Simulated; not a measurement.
# InKRb2O6, PBEsol: a self-consistent calculation at fixed positions

Program: an electronic-structure code (development build), plane waves with its own PAW datasets. The cell is a known structure type with other elements put in, at an estimated volume. It was generated, and needn't be a real material.

## Input

Lengths are in Å, energies in eV and positions fractional. Keys for the starting density, mixing and convergence are left out.

```yaml
crystal:
  lattice:
    - [0.0, 6.279155, 0.0]
    - [6.279155, 0.0, 0.0]
    - [3.139578, 3.139578, -4.449794]
  atoms:
    - { symbol: In, position: [0.0, 0.0, 0.0] }
    - { symbol: K, position: [0.5, 0.5, 0.0] }
    - { symbol: Rb, position: [0.75, 0.25, 0.5] }
    - { symbol: Rb, position: [0.25, 0.75, 0.5] }
    - { symbol: O, position: [0.261, 0.807, 0.0] }
    - { symbol: O, position: [0.807, 0.739, 0.0] }
    - { symbol: O, position: [0.739, 0.193, 0.0] }
    - { symbol: O, position: [0.193, 0.261, 0.0] }
    - { symbol: O, position: [0.214, 0.214, 0.572] }
    - { symbol: O, position: [0.786, 0.786, 0.428] }
kpoints:
  mp_grid: { grid: [4, 4, 4], shift: [0.0, 0.0, 0.5] }
magnetization:
  spin_polarized: false
scf:
  occupations: { method: fermi_dirac }
  lower_state_search: "off"
hamiltonian:
  pseudopotentials: { kind: paw }
  xc: pbesol
basis:
  ecutwfc: 420
```

## Result

- Free energy: -16828.2600 eV per cell, -1682.8260 eV per atom (its zero depends on the PAW datasets)
- Energy extrapolated to zero smearing: -16827.9757 eV per cell
- Valence electrons: 76
- k-points at the start of the run: 12
- Spin: not polarised

Electrons near each atom are the smooth valence density's integral over a sphere (radii in Å: In 1.40, K 1.40, Rb 1.40, O 0.95). The spheres may overlap, only waves up to 11 Å⁻¹ are summed, and the values aren't ionic charges.

| Atom | Electrons |
|---|---|
| In 1 | 12.53 |
| K 2 | 7.99 |
| Rb 3 | 7.47 |
| Rb 4 | 7.47 |
| O 5 | 5.40 |
| O 6 | 5.40 |
| O 7 | 5.40 |
| O 8 | 5.40 |
| O 9 | 5.46 |
| O 10 | 5.46 |

Long-wave Fourier components of the smooth valence density, as its integral over the cell times exp(-iG·r), in electrons:

| h k l | d, Å | Re | Im |
|---|---|---|---|
| 0 1 1 | 5.131 | 8.74 | 0.00 |
| 1 0 1 | 5.131 | 8.74 | 0.00 |
| 0 1 0 | 5.131 | 8.74 | 0.00 |
| 1 0 0 | 5.131 | 8.74 | 0.00 |
| 0 0 1 | 4.450 | 15.8 | 0.00 |
| 1 1 1 | 4.440 | 14.1 | 0.00 |
| 1 -1 0 | 4.440 | 14.1 | 0.00 |
| 1 1 2 | 3.143 | 13.2 | 0.00 |
| 1 1 0 | 3.143 | 13.2 | 0.00 |
| 1 -1 1 | 3.143 | 13.2 | 0.00 |
| 1 -1 -1 | 3.143 | 13.2 | 0.00 |
| 0 2 1 | 3.140 | 15.0 | 0.00 |
| 2 0 1 | 3.140 | 15.0 | 0.00 |
| 0 1 2 | 2.682 | -0.67 | 0.00 |

This state isn't known to be the ground state.
